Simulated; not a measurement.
# Sc4C8, r2SCAN: a self-consistent calculation at fixed positions

Program: an electronic-structure code (development build), plane waves with its own PAW datasets. The cell is a known structure type with other elements put in, at an estimated volume. It was generated, and needn't be a real material.

## Input

Lengths are in Å, energies in eV and positions fractional. Keys for the starting density, mixing and convergence are left out.

```yaml
crystal:
  lattice:
    - [5.490086, 0.0, 0.0]
    - [0.0, 5.490086, 0.0]
    - [0.0, 0.0, 5.490086]
  atoms:
    - { symbol: Sc, position: [0.25, 0.25, 0.25] }
    - { symbol: Sc, position: [0.75, 0.75, 0.25] }
    - { symbol: Sc, position: [0.25, 0.75, 0.75] }
    - { symbol: Sc, position: [0.75, 0.25, 0.75] }
    - { symbol: C, position: [0.9, 0.9, 0.9] }
    - { symbol: C, position: [0.1, 0.1, 0.9] }
    - { symbol: C, position: [0.9, 0.1, 0.1] }
    - { symbol: C, position: [0.1, 0.9, 0.1] }
    - { symbol: C, position: [0.6, 0.6, 0.6] }
    - { symbol: C, position: [0.4, 0.4, 0.6] }
    - { symbol: C, position: [0.6, 0.4, 0.4] }
    - { symbol: C, position: [0.4, 0.6, 0.4] }
kpoints:
  mp_grid: { grid: [4, 4, 4], shift: [0.0, 0.0, 0.0] }
magnetization:
  spin_polarized: false
scf:
  occupations: { method: fermi_dirac, width: 0.0376 }
  lower_state_search: "off"
hamiltonian:
  pseudopotentials: { kind: paw }
  xc: r2scan
basis:
  ecutwfc: 500
```

## Result

- Free energy: -10564.8591 eV per cell, -880.4049 eV per atom (its zero depends on the PAW datasets)
- Energy extrapolated to zero smearing: -10564.8391 eV per cell
- Valence electrons: 76
- k-points at the start of the run: 10
- Spin: not polarised

Electrons near each atom are the smooth valence density's integral over a sphere (radii in Å: Sc 1.40, C 1.06). The spheres may overlap, only waves up to 11 Å⁻¹ are summed, and the values aren't ionic charges.

| Atom | Electrons |
|---|---|
| Sc 1 | 9.82 |
| Sc 2 | 9.82 |
| Sc 3 | 9.82 |
| Sc 4 | 9.82 |
| C 5 | 4.45 |
| C 6 | 4.45 |
| C 7 | 4.45 |
| C 8 | 4.45 |
| C 9 | 4.45 |
| C 10 | 4.45 |
| C 11 | 4.45 |
| C 12 | 4.45 |

Long-wave Fourier components of the smooth valence density, as its integral over the cell times exp(-iG·r), in electrons:

| h k l | d, Å | Re | Im |
|---|---|---|---|
| 0 1 1 | 3.882 | 15.2 | 0.00 |
| 0 1 -1 | 3.882 | 15.2 | 0.00 |
| 1 0 1 | 3.882 | 15.2 | 0.00 |
| 1 0 -1 | 3.882 | 15.2 | 0.00 |
| 1 1 0 | 3.882 | 15.2 | 0.00 |
| 1 -1 0 | 3.882 | 15.2 | 0.00 |
| 1 1 1 | 3.170 | 0.00 | 21.9 |
| 1 1 -1 | 3.170 | 0.00 | -21.9 |
| 1 -1 1 | 3.170 | 0.00 | -21.9 |
| 1 -1 -1 | 3.170 | 0.00 | 21.9 |
| 0 0 2 | 2.745 | -18.8 | 0.00 |
| 0 2 0 | 2.745 | -18.8 | 0.00 |
| 2 0 0 | 2.745 | -18.8 | 0.00 |
| 1 1 2 | 2.241 | 1.98 | 0.00 |

This state isn't known to be the ground state.
